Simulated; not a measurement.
# Cu4Zn2Sn2S8, PBE: a self-consistent calculation at fixed positions

Program: an electronic-structure code (development build), plane waves with its own PAW datasets. The cell is a slab in vacuum. It was generated, and needn't be a real material.

## Input

Lengths are in Å, energies in eV and positions fractional. Keys for the starting density, mixing and convergence are left out.

```yaml
crystal:
  lattice:
    - [5.357806, 0.0, 0.0]
    - [2.715291, -6.05717, 0.0]
    - [0.0, 0.0, 26.89350196]
  atoms:
    - { symbol: Cu, position: [0.008345, 0.035345, 0.32999368] }
    - { symbol: Cu, position: [0.735928, 0.444185, 0.50330266] }
    - { symbol: Cu, position: [0.680436, 0.62671, 0.37152469] }
    - { symbol: Cu, position: [0.508413, 0.973509, 0.54616191] }
    - { symbol: Zn, position: [0.074549, 0.838501, 0.45328] }
    - { symbol: Zn, position: [0.885762, 0.210214, 0.64517956] }
    - { symbol: Sn, position: [0.370787, 0.19296, 0.4065333] }
    - { symbol: Sn, position: [0.13752, 0.635439, 0.60046906] }
    - { symbol: S, position: [0.164863, 0.107273, 0.49004498] }
    - { symbol: S, position: [0.955806, 0.523499, 0.67000632] }
    - { symbol: S, position: [0.114164, 0.323876, 0.34720818] }
    - { symbol: S, position: [0.851998, 0.703303, 0.53051483] }
    - { symbol: S, position: [0.814926, 0.901721, 0.40091419] }
    - { symbol: S, position: [0.575483, 0.320543, 0.57420882] }
    - { symbol: S, position: [0.511232, 0.475276, 0.4283193] }
    - { symbol: S, position: [0.306882, 0.908211, 0.6223037] }
kpoints:
  mp_grid: { grid: [4, 3, 1], shift: [0.5, 0.0, 0.0] }
magnetization:
  spin_polarized: false
scf:
  occupations: { method: fermi_dirac }
hamiltonian:
  pseudopotentials: { kind: paw }
  xc: pbe
basis:
  ecutwfc: 420
efield:
  axis: 3
  dipole_correction: true
```

## Result

- Free energy: -52403.8686 eV per cell, -3275.2418 eV per atom (its zero depends on the PAW datasets)
- Energy extrapolated to zero smearing: -52403.8291 eV per cell
- Valence electrons: 176
- k-points at the start of the run: 6
- Spin: not polarised

Electrons near each atom are the smooth valence density's integral over a sphere (radii in Å: Cu 1.40, Zn 1.40, Sn 1.40, S 1.32). The spheres may overlap, only waves up to 11 Å⁻¹ are summed, and the values aren't ionic charges.

| Atom | Electrons |
|---|---|
| Cu 1 | 18.25 |
| Cu 2 | 18.68 |
| Cu 3 | 18.48 |
| Cu 4 | 18.88 |
| Zn 5 | 11.79 |
| Zn 6 | 11.09 |
| Sn 7 | 12.70 |
| Sn 8 | 12.40 |
| S 9 | 5.36 |
| S 10 | 5.28 |
| S 11 | 5.67 |
| S 12 | 5.71 |
| S 13 | 5.78 |
| S 14 | 5.34 |
| S 15 | 5.47 |
| S 16 | 5.30 |

Long-wave Fourier components of the smooth valence density, as its integral over the cell times exp(-iG·r), in electrons:

| h k l | d, Å | Re | Im |
|---|---|---|---|
| 0 0 1 | 26.893 | -138 | -16.0 |
| 0 0 2 | 13.447 | 54.7 | 16.8 |
| 0 0 3 | 8.964 | 15.6 | -1.44 |
| 0 0 4 | 6.723 | -33.5 | -16.6 |
| 0 1 0 | 6.057 | 6.62 | 0.41 |
| 0 1 1 | 5.909 | -2.30 | -12.1 |
| 0 1 -1 | 5.909 | -3.22 | 6.34 |
| 0 1 2 | 5.523 | -4.93 | 12.2 |
| 0 1 -2 | 5.523 | -3.60 | 1.12 |
| 0 0 5 | 5.379 | 8.51 | 23.1 |
| 0 1 3 | 5.019 | 5.39 | 2.68 |
| 0 1 -3 | 5.019 | 6.75 | -13.4 |
| 1 1 0 | 4.911 | 3.79 | -25.3 |
| 1 0 0 | 4.889 | 11.9 | 18.2 |

This state isn't known to be the ground state.
